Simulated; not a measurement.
# SNa2, r2SCAN: a self-consistent calculation at fixed positions

Program: an electronic-structure code (development build), plane waves with its own PAW datasets. The cell matches entry 1011374 of the Crystallography Open Database, at 0.970 times its volume per atom.

## Input

Lengths are in Å, energies in eV and positions fractional. Keys for the starting density, mixing and convergence are left out.

```yaml
crystal:
  lattice:
    - [0.0, 3.230193, 3.230193]
    - [3.230193, 0.0, 3.230193]
    - [3.230193, 3.230193, 0.0]
  atoms:
    - { symbol: S, position: [0.0, 0.0, 0.0] }
    - { symbol: Na, position: [0.25, 0.25, 0.25] }
    - { symbol: Na, position: [0.75, 0.75, 0.75] }
kpoints:
  mp_grid: { grid: [5, 5, 5], shift: [0.0, 0.0, 0.0] }
magnetization:
  spin_polarized: false
scf:
  occupations: { method: fermi_dirac }
  lower_state_search: "off"
hamiltonian:
  pseudopotentials: { kind: paw }
  xc: r2scan
basis:
  ecutwfc: 500
```

## Result

- Free energy: -3886.8612 eV per cell, -1295.6204 eV per atom (its zero depends on the PAW datasets)
- Energy extrapolated to zero smearing: -3886.8612 eV per cell
- Valence electrons: 24
- k-points at the start of the run: 10
- Spin: not polarised

Electrons near each atom are the smooth valence density's integral over a sphere (radii in Å: S 1.32, Na 1.40). The spheres may overlap, only waves up to 11 Å⁻¹ are summed, and the values aren't ionic charges.

| Atom | Electrons |
|---|---|
| S 1 | 5.35 |
| Na 2 | 8.33 |
| Na 3 | 8.33 |

Long-wave Fourier components of the smooth valence density, as its integral over the cell times exp(-iG·r), in electrons:

| h k l | d, Å | Re | Im |
|---|---|---|---|
| 0 0 1 | 3.730 | 3.76 | 0.00 |
| 0 1 0 | 3.730 | 3.76 | 0.00 |
| 1 0 0 | 3.730 | 3.76 | 0.00 |
| 1 1 1 | 3.730 | 3.76 | 0.00 |
| 0 1 1 | 3.230 | -10.7 | 0.00 |
| 1 0 1 | 3.230 | -10.7 | 0.00 |
| 1 1 0 | 3.230 | -10.7 | 0.00 |
| 0 1 -1 | 2.284 | 13.0 | 0.00 |
| 1 0 -1 | 2.284 | 13.0 | 0.00 |
| 1 1 2 | 2.284 | 13.0 | 0.00 |
| 1 -1 0 | 2.284 | 13.0 | 0.00 |
| 1 2 1 | 2.284 | 13.0 | 0.00 |
| 2 1 1 | 2.284 | 13.0 | 0.00 |
| 0 1 2 | 1.948 | 0.59 | 0.00 |

This state isn't known to be the ground state.
